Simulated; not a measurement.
# Na4O7Ga4, LDA: a self-consistent calculation at fixed positions

Program: an electronic-structure code (development build), plane waves with its own PAW datasets. The cell is a crystal's, with a point defect. It was generated, and needn't be a real material.

## Input

Lengths are in Å, energies in eV and positions fractional. Keys for the starting density, mixing and convergence are left out.

```yaml
crystal:
  lattice:
    - [5.379276, 0.005449, -0.012357]
    - [0.007142, 7.00469, 0.025419]
    - [-0.011908, 0.018689, 5.168095]
  atoms:
    - { symbol: Na, position: [0.592155, 0.858635, 0.985834] }
    - { symbol: Na, position: [0.447692, 0.131203, 0.532046] }
    - { symbol: Na, position: [0.988864, 0.369779, 0.489306] }
    - { symbol: Na, position: [0.08309, 0.610096, 0.985577] }
    - { symbol: O, position: [0.423015, 0.147586, 0.090536] }
    - { symbol: O, position: [0.623465, 0.867394, 0.575569] }
    - { symbol: O, position: [0.130634, 0.661548, 0.596093] }
    - { symbol: O, position: [0.907596, 0.351065, 0.081439] }
    - { symbol: O, position: [0.965609, 0.917279, 0.183612] }
    - { symbol: O, position: [0.04815, 0.093761, 0.625171] }
    - { symbol: O, position: [0.454336, 0.615084, 0.173166] }
    - { symbol: Ga, position: [0.023475, 0.112051, 0.042845] }
    - { symbol: Ga, position: [0.920879, 0.870735, 0.545477] }
    - { symbol: Ga, position: [0.468641, 0.620882, 0.513438] }
    - { symbol: Ga, position: [0.572264, 0.362223, 0.03063] }
kpoints:
  mp_grid: { grid: [4, 3, 4], shift: [0.5, 0.5, 0.5] }
magnetization:
  spin_polarized: false
scf:
  occupations: { method: gaussian, width: 0.2117 }
  lower_state_search: "off"
hamiltonian:
  pseudopotentials: { kind: paw }
  xc: lda
basis:
  ecutwfc: 420
```

## Result

- Free energy: -24585.9187 eV per cell, -1639.0612 eV per atom (its zero depends on the PAW datasets)
- Energy extrapolated to zero smearing: -24585.9187 eV per cell
- Valence electrons: 130
- k-points at the start of the run: 24
- Spin: not polarised

Electrons near each atom are the smooth valence density's integral over a sphere (radii in Å: Na 1.40, O 0.95, Ga 1.40). The spheres may overlap, only waves up to 11 Å⁻¹ are summed, and the values aren't ionic charges.

| Atom | Electrons |
|---|---|
| Na 1 | 8.71 |
| Na 2 | 8.59 |
| Na 3 | 8.66 |
| Na 4 | 8.74 |
| O 5 | 5.68 |
| O 6 | 5.89 |
| O 7 | 5.72 |
| O 8 | 5.76 |
| O 9 | 5.90 |
| O 10 | 5.70 |
| O 11 | 5.71 |
| Ga 12 | 13.68 |
| Ga 13 | 14.29 |
| Ga 14 | 12.97 |
| Ga 15 | 13.04 |

Long-wave Fourier components of the smooth valence density, as its integral over the cell times exp(-iG·r), in electrons:

| h k l | d, Å | Re | Im |
|---|---|---|---|
| 0 1 0 | 7.005 | 6.01 | 3.12 |
| 1 0 0 | 5.379 | 5.36 | 2.97 |
| 0 0 1 | 5.168 | 0.80 | -4.48 |
| 1 1 0 | 4.271 | 10.1 | 2.32 |
| 1 -1 0 | 4.262 | 12.9 | 10.4 |
| 0 1 1 | 4.173 | -10.5 | -12.9 |
| 0 1 -1 | 4.144 | 4.03 | -20.8 |
| 1 0 -1 | 3.735 | -2.74 | 0.87 |
| 1 0 1 | 3.718 | -0.52 | 6.20 |
| 0 2 0 | 3.502 | -1.38 | -4.76 |
| 1 -1 -1 | 3.301 | -3.64 | -3.94 |
| 1 1 1 | 3.293 | 1.57 | -10.8 |
| 1 1 -1 | 3.291 | 10.7 | 4.26 |
| 1 -1 1 | 3.275 | -5.98 | -11.0 |

This state isn't known to be the ground state.
